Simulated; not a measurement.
# Se4Cs2Nd2, PBE: a self-consistent calculation at fixed positions

Program: an electronic-structure code (development build), plane waves with its own PAW datasets. The cell is a known structure type with other elements put in, at an estimated volume. It was generated, and needn't be a real material.

## Input

Lengths are in Å, energies in eV and positions fractional. Keys for the starting density, mixing and convergence are left out.

```yaml
crystal:
  lattice:
    - [4.112682, 0.0, 0.0]
    - [-2.056341, 3.561692, 0.0]
    - [0.0, 0.0, 15.366557]
  atoms:
    - { symbol: Se, position: [0.3333, 0.6667, 0.43] }
    - { symbol: Se, position: [0.6666, 0.3333, 0.93] }
    - { symbol: Se, position: [0.3333, 0.6667, 0.07] }
    - { symbol: Se, position: [0.6667, 0.3334, 0.57] }
    - { symbol: Cs, position: [0.6667, 0.3333, 0.25] }
    - { symbol: Cs, position: [0.3334, 0.6667, 0.75] }
    - { symbol: Nd, position: [0.0, 0.0, 0.5] }
    - { symbol: Nd, position: [0.0, 0.0, 0.0] }
kpoints:
  mp_grid: { grid: [5, 5, 2], shift: [0.0, 0.0, 0.0] }
magnetization:
  spin_polarized: false
scf:
  occupations: { method: gaussian, width: 0.0313 }
  lower_state_search: "off"
hamiltonian:
  pseudopotentials: { kind: paw }
  xc: pbe
basis:
  ecutwfc: 420
```

## Result

- Free energy: -47884.4391 eV per cell, -5985.5549 eV per atom (its zero depends on the PAW datasets)
- Energy extrapolated to zero smearing: -47884.4245 eV per cell
- Valence electrons: 110
- k-points at the start of the run: 26
- Spin: not polarised

Electrons near each atom are the smooth valence density's integral over a sphere (radii in Å: Se 1.40, Cs 1.40, Nd 1.40). The spheres may overlap, only waves up to 11 Å⁻¹ are summed, and the values aren't ionic charges.

| Atom | Electrons |
|---|---|
| Se 1 | 15.38 |
| Se 2 | 15.38 |
| Se 3 | 15.38 |
| Se 4 | 15.38 |
| Cs 5 | 6.72 |
| Cs 6 | 6.72 |
| Nd 7 | 12.02 |
| Nd 8 | 12.03 |

Long-wave Fourier components of the smooth valence density, as the integral over the cell of the density times exp(-iG·r), in electrons:

| h k l | d, Å | Re | Im |
|---|---|---|---|
| 0 0 2 | 7.683 | 48.1 | 0.00 |
| 0 0 4 | 3.842 | 16.3 | 0.00 |
| 0 1 0 | 3.562 | -12.4 | 0.00 |
| 1 0 0 | 3.562 | -12.4 | 0.00 |
| 1 -1 0 | 3.562 | -12.4 | -0.01 |
| 0 1 1 | 3.470 | 10.9 | -0.01 |
| 0 1 -1 | 3.470 | -10.9 | 0.00 |
| 1 0 1 | 3.470 | -10.9 | -0.01 |
| 1 0 -1 | 3.470 | 10.9 | 0.00 |
| 1 -1 1 | 3.470 | 10.9 | 0.01 |
| 1 -1 -1 | 3.470 | -10.9 | -0.01 |
| 0 1 2 | 3.231 | 3.27 | 0.01 |
| 0 1 -2 | 3.231 | 3.27 | 0.00 |
| 1 0 2 | 3.231 | 3.28 | -0.01 |

This state isn't known to be the ground state. Spin polarisation was switched off, and a magnetic state may lie much lower.
